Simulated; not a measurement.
# CdHgO2, HSE06 with spin-orbit coupling: a self-consistent calculation at fixed positions

Program: an electronic-structure code (development build), plane waves with its own PAW datasets. The cell is strained, with displaced atoms. It was generated, and needn't be a real material.

## Input

Lengths are in Å, energies in eV and positions fractional. Keys for the starting density, mixing and convergence are left out.

```yaml
crystal:
  lattice:
    - [3.075376, 1.737815, -0.066319]
    - [3.112296, -1.80127, -0.012517]
    - [0.212816, 0.090177, -6.063249]
  atoms:
    - { symbol: Cd, position: [0.962145, 0.029702, 0.000278] }
    - { symbol: Hg, position: [0.540436, 0.446594, 0.536186] }
    - { symbol: O, position: [0.382323, 0.322613, 0.166176] }
    - { symbol: O, position: [0.672347, 0.727422, 0.777041] }
kpoints:
  mp_grid: { grid: [4, 4, 2], shift: [0, 0, 0] }
magnetization:
  noncollinear: true
  spin_orbit: true
scf:
  occupations: { method: cold, width: 0.1433 }
hamiltonian:
  pseudopotentials: { kind: paw_fr }
  xc: hse06
basis:
  ecutwfc: 420
```

## Result

The hybrid ran on the mesh above. Its free energy and density were then corrected to a 6×6×3 mesh, by adding the change that a PBE run showed between the two meshes.

- Free energy: -23219.9888 eV per cell, -5804.9972 eV per atom (its zero depends on the PAW datasets)
- Valence electrons: 52
- k-points at the start of the run: 20
- Spin: spinor wavefunctions, with every site's spin moment under 0.01 μB

Electrons near each atom are the smooth valence density's integral over a sphere (radii in Å: Cd 1.40, Hg 1.40, O 0.95). The spheres may overlap, only waves up to 11 Å⁻¹ are summed, and the values aren't ionic charges.

| Atom | Electrons |
|---|---|
| Cd 1 | 18.74 |
| Hg 2 | 18.51 |
| O 3 | 5.57 |
| O 4 | 5.59 |

Long-wave Fourier components of the smooth valence density, as its integral over the cell times exp(-iG·r), in electrons:

| h k l | d, Å | Re | Im |
|---|---|---|---|
| 0 0 1 | 6.058 | 4.62 | 4.54 |
| 0 1 0 | 3.099 | -1.25 | -6.34 |
| 1 1 0 | 3.090 | 21.4 | 3.43 |
| 1 0 0 | 3.041 | -4.47 | 7.29 |
| 0 0 2 | 3.029 | 18.3 | -8.03 |
| 1 1 1 | 2.808 | 6.05 | 1.60 |
| 1 0 1 | 2.774 | 14.6 | -2.45 |
| 0 1 -1 | 2.762 | 28.6 | 1.60 |
| 0 1 1 | 2.756 | 15.6 | -1.29 |
| 1 1 -1 | 2.700 | -5.27 | 1.09 |
| 1 0 -1 | 2.665 | 27.4 | 1.10 |
| 1 1 2 | 2.217 | 25.7 | -2.67 |
| 1 0 2 | 2.202 | 3.02 | 8.29 |
| 0 1 -2 | 2.169 | 8.69 | -10.8 |

This state isn't known to be the ground state.
